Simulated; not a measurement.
# H3MgKN, PBE: a self-consistent calculation at fixed positions

Program: an electronic-structure code (development build), plane waves with its own PAW datasets. The cell is a crystal's, with a point defect. It was generated, and needn't be a real material.

## Input

Lengths are in Å, energies in eV and positions fractional. Keys for the starting density, mixing and convergence are left out.

```yaml
crystal:
  lattice:
    - [4.018571, -0.063382, -0.01797]
    - [-0.063382, 4.28827, -0.065214]
    - [-0.01797, -0.065214, 4.054921]
  atoms:
    - { symbol: H, position: [0.999958, 0.494133, 0.506393] }
    - { symbol: H, position: [0.500042, 0.993525, 0.498964] }
    - { symbol: H, position: [0.497767, 0.499344, 0.008089] }
    - { symbol: Mg, position: [0.484564, 0.498437, 0.502344] }
    - { symbol: K, position: [0.001023, 0.996835, 0.995931] }
    - { symbol: "N", position: [0.499013, 0.11462, 0.701388] }
kpoints:
  mp_grid: { grid: [5, 4, 5], shift: [0.0, 0.0, 0.5] }
magnetization:
  spin_polarized: false
scf:
  occupations: { method: fermi_dirac }
  lower_state_search: "off"
hamiltonian:
  pseudopotentials: { kind: paw }
  xc: pbe
basis:
  ecutwfc: 420
```

## Result

- Free energy: -3891.0840 eV per cell, -648.5140 eV per atom (its zero depends on the PAW datasets)
- Energy extrapolated to zero smearing: -3891.0276 eV per cell
- Valence electrons: 27
- k-points at the start of the run: 51
- Spin: not polarised

Electrons near each atom are the smooth valence density's integral over a sphere (radii in Å: H 0.66, Mg 1.40, K 1.40, N 1.02). The spheres may overlap, only waves up to 11 Å⁻¹ are summed, and the values aren't ionic charges.

| Atom | Electrons |
|---|---|
| H 1 | 0.62 |
| H 2 | 1.11 |
| H 3 | 0.61 |
| Mg 4 | 9.44 |
| K 5 | 7.99 |
| N 6 | 5.06 |

Long-wave Fourier components of the smooth valence density, as its integral over the cell times exp(-iG·r), in electrons:

| h k l | d, Å | Re | Im |
|---|---|---|---|
| 0 1 0 | 4.285 | 0.60 | -2.82 |
| 0 0 1 | 4.053 | -3.55 | 4.32 |
| 1 0 0 | 4.017 | -6.51 | -0.86 |
| 0 1 -1 | 2.992 | 8.57 | -1.62 |
| 1 -1 0 | 2.977 | 8.86 | -1.78 |
| 0 1 1 | 2.899 | 12.8 | 3.52 |
| 1 1 0 | 2.887 | 8.66 | 3.02 |
| 1 0 -1 | 2.867 | 11.8 | 3.81 |
| 1 0 1 | 2.840 | 11.8 | -2.48 |
| 1 -1 1 | 2.416 | 1.66 | -1.95 |
| 1 1 -1 | 2.383 | 1.58 | 0.69 |
| 1 -1 -1 | 2.382 | -1.92 | 1.81 |
| 1 1 1 | 2.321 | -1.96 | -3.02 |
| 0 2 0 | 2.143 | 11.1 | -2.00 |

This state isn't known to be the ground state.
